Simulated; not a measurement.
# Ag4O6C2Cu, PBE +U: a self-consistent calculation at fixed positions

Program: an electronic-structure code (development build), plane waves with its own PAW datasets. The cell is a crystal's, with a point defect. It was generated, and needn't be a real material.

## Input

Lengths are in Å, energies in eV and positions fractional. Keys for the starting density, mixing and convergence are left out.

```yaml
crystal:
  lattice:
    - [4.960735, -0.032152, -0.010261]
    - [-0.063275, 9.753253, 0.042001]
    - [-0.121303, 0.015044, 3.39478]
  symmetry: { detect: false, time_reversal: true }
  atoms:
    - { symbol: Ag, position: [0.20901, 0.07438, 0.221073] }
    - { symbol: Ag, position: [0.796545, 0.577999, 0.77893] }
    - { symbol: Ag, position: [0.795176, 0.923706, 0.792089] }
    - { symbol: Ag, position: [0.202164, 0.420569, 0.239819] }
    - { symbol: O, position: [0.973985, 0.246772, 0.92012] }
    - { symbol: O, position: [0.029657, 0.749793, 0.106876] }
    - { symbol: O, position: [0.390208, 0.641518, 0.322701] }
    - { symbol: O, position: [0.614674, 0.129213, 0.669857] }
    - { symbol: O, position: [0.598267, 0.364548, 0.655029] }
    - { symbol: O, position: [0.382517, 0.866395, 0.323708] }
    - { symbol: C, position: [0.26187, 0.747557, 0.26292] }
    - { symbol: C, position: [0.733474, 0.255239, 0.722611] }
    - { symbol: Cu, position: [0.754668, 0.159832, 0.195191], spin: 1.0 }
kpoints:
  mp_grid: { grid: [4, 2, 5], shift: [0.0, 0.0, 0.0] }
magnetization:
  spin_polarized: true
scf:
  occupations: { method: gaussian, width: 0.0103 }
  lower_state_search: "off"
hamiltonian:
  pseudopotentials: { kind: paw }
  xc: pbe
  hubbard:
    projectors: all-electron-ortho-atomic
    sites: [{ l: d, u_eff: 5.78, site: 12 }]
total_charge: -2
basis:
  ecutwfc: 420
```

## Result

- Free energy: -40857.9013 eV per cell, -3142.9155 eV per atom (its zero depends on the PAW datasets)
- Energy extrapolated to zero smearing: -40857.9012 eV per cell
- Valence electrons: 141
- k-points at the start of the run: 22
- Spin: collinear, with every site's spin moment under 0.01 μB

Electrons near each atom are the smooth valence density's integral over a sphere (radii in Å: Ag 1.40, O 0.95, C 1.06, Cu 1.40). The spheres may overlap, only waves up to 11 Å⁻¹ are summed, and the values aren't ionic charges.

| Atom | Electrons |
|---|---|
| Ag 1 | 18.22 |
| Ag 2 | 18.02 |
| Ag 3 | 18.11 |
| Ag 4 | 18.06 |
| O 5 | 6.06 |
| O 6 | 6.04 |
| O 7 | 6.04 |
| O 8 | 6.01 |
| O 9 | 5.96 |
| O 10 | 5.94 |
| C 11 | 6.30 |
| C 12 | 5.83 |
| Cu 13 | 20.80 |

Eigenvalues of the Hubbard occupation matrices (spin up; spin down):

- Cu 13 3d: 0.93 0.96 0.98 0.99 1.00; 0.93 0.96 0.98 0.99 1.00

Long-wave Fourier components of the smooth valence density, as its integral over the cell times exp(-iG·r), in electrons:

| h k l | d, Å | Re | Im |
|---|---|---|---|
| 0 1 0 | 9.752 | 10.6 | -15.2 |
| 1 0 0 | 4.957 | 12.2 | 16.4 |
| 0 2 0 | 4.876 | 10.0 | -15.0 |
| 1 -1 0 | 4.442 | -3.88 | 8.93 |
| 1 1 0 | 4.396 | 3.61 | 8.47 |
| 1 -2 0 | 3.498 | -13.2 | -5.67 |
| 1 2 0 | 3.454 | 16.5 | -6.47 |
| 0 0 1 | 3.394 | 12.6 | -16.1 |
| 0 3 0 | 3.251 | -12.5 | -2.59 |
| 0 1 1 | 3.214 | -9.25 | -10.4 |
| 0 1 -1 | 3.197 | 19.7 | 4.87 |
| 1 0 -1 | 2.851 | 62.7 | 7.50 |
| 0 2 1 | 2.797 | -13.7 | 1.37 |
| 0 2 -1 | 2.775 | 8.22 | -11.7 |

This state isn't known to be the ground state.
